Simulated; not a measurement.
# Fe2Ge2Dy, PBE: a self-consistent calculation at fixed positions

Program: an electronic-structure code (development build), plane waves with its own PAW datasets. The cell is a crystal's, with a point defect. It was generated, and needn't be a real material.

## Input

Lengths are in Å, energies in eV and positions fractional. Keys for the starting density, mixing and convergence are left out.

```yaml
crystal:
  lattice:
    - [-0.028288, 3.917681, 0.000182]
    - [3.940163, -0.028288, 0.005667]
    - [1.948455, 1.944456, -5.150766]
  atoms:
    - { symbol: Fe, position: [0.312929, 0.418682, 0.260074] }
    - { symbol: Ge, position: [0.667808, 0.687339, 0.727161] }
    - { symbol: Fe, position: [0.700234, 0.252902, 0.513447] }
    - { symbol: Ge, position: [0.27853, 0.723581, 0.522345] }
    - { symbol: Dy, position: [0.024958, 0.041973, 0.975358] }
kpoints:
  mp_grid: { grid: [5, 5, 4], shift: [0.0, 0.0, 0.0] }
magnetization:
  spin_polarized: false
scf:
  occupations: { method: fermi_dirac }
  lower_state_search: "off"
hamiltonian:
  pseudopotentials: { kind: paw }
  xc: pbe
basis:
  ecutwfc: 420
```

## Result

- Free energy: -28151.6541 eV per cell, -5630.3308 eV per atom (its zero depends on the PAW datasets)
- Energy extrapolated to zero smearing: -28151.2129 eV per cell
- Valence electrons: 80
- k-points at the start of the run: 51
- Spin: not polarised

Electrons near each atom are the smooth valence density's integral over a sphere (radii in Å: Fe 1.40, Ge 1.40, Dy 1.40). The spheres may overlap, only waves up to 11 Å⁻¹ are summed, and the values aren't ionic charges.

| Atom | Electrons |
|---|---|
| Fe 1 | 15.89 |
| Ge 2 | 13.77 |
| Fe 3 | 16.24 |
| Ge 4 | 13.66 |
| Dy 5 | 17.95 |

Long-wave Fourier components of the smooth valence density, as its integral over the cell times exp(-iG·r), in electrons:

| h k l | d, Å | Re | Im |
|---|---|---|---|
| 0 0 1 | 5.154 | -12.2 | 3.31 |
| 0 1 0 | 3.684 | -3.32 | -2.18 |
| 0 1 1 | 3.677 | 1.19 | 6.37 |
| 1 0 0 | 3.662 | -1.84 | -3.08 |
| 1 0 1 | 3.662 | 0.74 | -3.18 |
| 1 -1 0 | 2.798 | 10.6 | 8.80 |
| 1 1 1 | 2.758 | 10.5 | -8.06 |
| 0 1 -1 | 2.593 | 26.5 | -9.22 |
| 0 1 2 | 2.586 | 25.5 | -3.97 |
| 1 0 -1 | 2.583 | 33.2 | -4.37 |
| 1 0 2 | 2.583 | 17.3 | 6.97 |
| 0 0 2 | 2.577 | 10.6 | -1.92 |
| 1 -1 1 | 2.461 | 31.1 | 1.20 |
| 1 -1 -1 | 2.457 | 21.4 | 0.69 |

This state isn't known to be the ground state.
